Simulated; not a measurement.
# Tb2O4, LDA +U: a self-consistent calculation at fixed positions

Program: an electronic-structure code (development build), plane waves with its own PAW datasets. The cell is a known structure type with other elements put in, at an estimated volume. It was generated, and needn't be a real material.

## Input

Lengths are in Å, energies in eV and positions fractional. Keys for the starting density, mixing and convergence are left out.

```yaml
crystal:
  lattice:
    - [2.61892099, 2.61892099, 0.0]
    - [-2.61892099, 2.61892099, 0.0]
    - [0.0, 0.0, 5.23784199]
  atoms:
    - { symbol: Tb, position: [0.0, 0.0, 0.0], spin: 7.0 }
    - { symbol: Tb, position: [0.5, 0.5, 0.5], spin: -7.0 }
    - { symbol: O, position: [0.5, 0.0, 0.25] }
    - { symbol: O, position: [0.0, 0.5, 0.75] }
    - { symbol: O, position: [0.5, 0.0, 0.75] }
    - { symbol: O, position: [0.0, 0.5, 0.25] }
kpoints:
  mp_grid: { grid: [5, 5, 4], shift: [0.0, 0.0, 0.5] }
magnetization:
  spin_polarized: true
scf:
  occupations: { method: fermi_dirac, width: 0.0122 }
hamiltonian:
  pseudopotentials: { kind: paw }
  xc: lda
  hubbard:
    projectors: all-electron-ortho-atomic
    sites: [{ species: Tb, l: f, u_eff: 2.34 }]
basis:
  ecutwfc: 420
```

## Result

- Free energy: -21696.1594 eV per cell, -3616.0266 eV per atom (its zero depends on the PAW datasets)
- Energy extrapolated to zero smearing: -21696.1594 eV per cell
- Valence electrons: 62
- k-points at the start of the run: 12
- Spin: collinear
- Total spin moment of the cell: about 0.0 μB

Electrons near each atom are the smooth valence density's integral over a sphere (radii in Å: Tb 1.40, O 0.95). The spheres may overlap, only waves up to 11 Å⁻¹ are summed, and the values aren't ionic charges. The spin moments are the program's own, from other spheres that don't overlap.

| Atom | Electrons | Spin moment, μB |
|---|---|---|
| Tb 1 | 16.96 | 6.31 |
| Tb 2 | 16.96 | -6.31 |
| O 3 | 5.68 | 0.00 |
| O 4 | 5.68 | 0.00 |
| O 5 | 5.68 | 0.00 |
| O 6 | 5.68 | 0.00 |

Long-wave Fourier components of the smooth valence density, as its integral over the cell times exp(-iG·r), in electrons:

| h k l | d, Å | Re | Im |
|---|---|---|---|
| 0 1 1 | 3.024 | 23.0 | 0.00 |
| 0 1 -1 | 3.024 | 23.0 | 0.00 |
| 1 0 1 | 3.024 | 23.0 | 0.00 |
| 1 0 -1 | 3.024 | 23.0 | 0.00 |
| 0 0 2 | 2.619 | 3.92 | 0.00 |
| 1 1 0 | 2.619 | 3.93 | 0.00 |
| 1 -1 0 | 2.619 | 3.93 | 0.00 |
| 1 1 2 | 1.852 | 24.0 | 0.00 |
| 1 1 -2 | 1.852 | 24.0 | 0.00 |
| 1 -1 2 | 1.852 | 24.0 | 0.00 |
| 1 -1 -2 | 1.852 | 24.0 | 0.00 |
| 0 2 0 | 1.852 | 24.0 | 0.00 |
| 2 0 0 | 1.852 | 24.0 | 0.00 |
| 0 1 3 | 1.579 | 9.99 | 0.00 |

This state isn't known to be the ground state. An open f shell has many self-consistent states, and a run often ends in a higher one.
